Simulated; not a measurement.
# Ni4Si4, PBE with spin-orbit coupling: a self-consistent calculation at fixed positions

Program: an electronic-structure code (development build), plane waves with its own PAW datasets. The cell matches entry 2300558 of the Crystallography Open Database, at 1.037 times its volume per atom.

## Input

Lengths are in Å, energies in eV and positions fractional. Keys for the starting density, mixing and convergence are left out.

```yaml
crystal:
  lattice:
    - [5.23639025, 0.0, 0.0]
    - [0.0, 3.37893996, 0.0]
    - [0.0, 0.0, 5.67347311]
  atoms:
    - { symbol: Ni, position: [0.00779, 0.25, 0.18752], spin: 2, spin_axis: [0.0, 0.0, 1.0] }
    - { symbol: Ni, position: [0.49221, 0.75, 0.68752], spin: 2, spin_axis: [0.0, 0.0, 1.0] }
    - { symbol: Ni, position: [0.50779, 0.25, 0.31248], spin: 2, spin_axis: [0.0, 0.0, 1.0] }
    - { symbol: Ni, position: [0.99221, 0.75, 0.81248], spin: 2, spin_axis: [0.0, 0.0, 1.0] }
    - { symbol: Si, position: [0.32128, 0.75, 0.0825] }
    - { symbol: Si, position: [0.17872, 0.25, 0.5825] }
    - { symbol: Si, position: [0.82128, 0.75, 0.4175] }
    - { symbol: Si, position: [0.67872, 0.25, 0.9175] }
kpoints:
  mp_grid: { grid: [4, 5, 3], shift: [0.5, 0.0, 0.5] }
magnetization:
  noncollinear: true
  spin_orbit: true
scf:
  occupations: { method: fermi_dirac }
hamiltonian:
  pseudopotentials: { kind: paw_fr }
  xc: pbe
basis:
  ecutwfc: 420
```

## Result

- Free energy: -25907.3409 eV per cell, -3238.4176 eV per atom (its zero depends on the PAW datasets)
- Energy extrapolated to zero smearing: -25907.2848 eV per cell
- Valence electrons: 88
- k-points at the start of the run: 12
- Spin: spinor wavefunctions, with every site's spin moment under 0.01 μB

Electrons near each atom are the smooth valence density's integral over a sphere (radii in Å: Ni 1.38, Si 1.40). The spheres may overlap, only waves up to 11 Å⁻¹ are summed, and the values aren't ionic charges.

| Atom | Electrons |
|---|---|
| Ni 1 | 18.11 |
| Ni 2 | 18.11 |
| Ni 3 | 18.11 |
| Ni 4 | 18.11 |
| Si 5 | 3.63 |
| Si 6 | 3.63 |
| Si 7 | 3.63 |
| Si 8 | 3.63 |

Long-wave Fourier components of the smooth valence density, as its integral over the cell times exp(-iG·r), in electrons:

| h k l | d, Å | Re | Im |
|---|---|---|---|
| 1 0 1 | 3.848 | 20.3 | 0.00 |
| 1 0 -1 | 3.848 | 20.3 | 0.00 |
| 0 1 1 | 2.903 | -47.7 | 0.00 |
| 0 1 -1 | 2.903 | 47.7 | 0.00 |
| 0 0 2 | 2.837 | -35.7 | 0.00 |
| 2 0 0 | 2.618 | 48.8 | 0.00 |
| 1 1 1 | 2.539 | 0.83 | 0.00 |
| 1 1 -1 | 2.539 | 0.83 | 0.00 |
| 1 -1 1 | 2.539 | -0.83 | 0.00 |
| 1 -1 -1 | 2.539 | -0.83 | 0.00 |
| 1 0 2 | 2.494 | -3.22 | 0.00 |
| 1 0 -2 | 2.494 | 3.22 | 0.00 |
| 2 0 1 | 2.377 | -3.64 | 0.00 |
| 2 0 -1 | 2.377 | 3.64 | 0.00 |

This state isn't known to be the ground state.
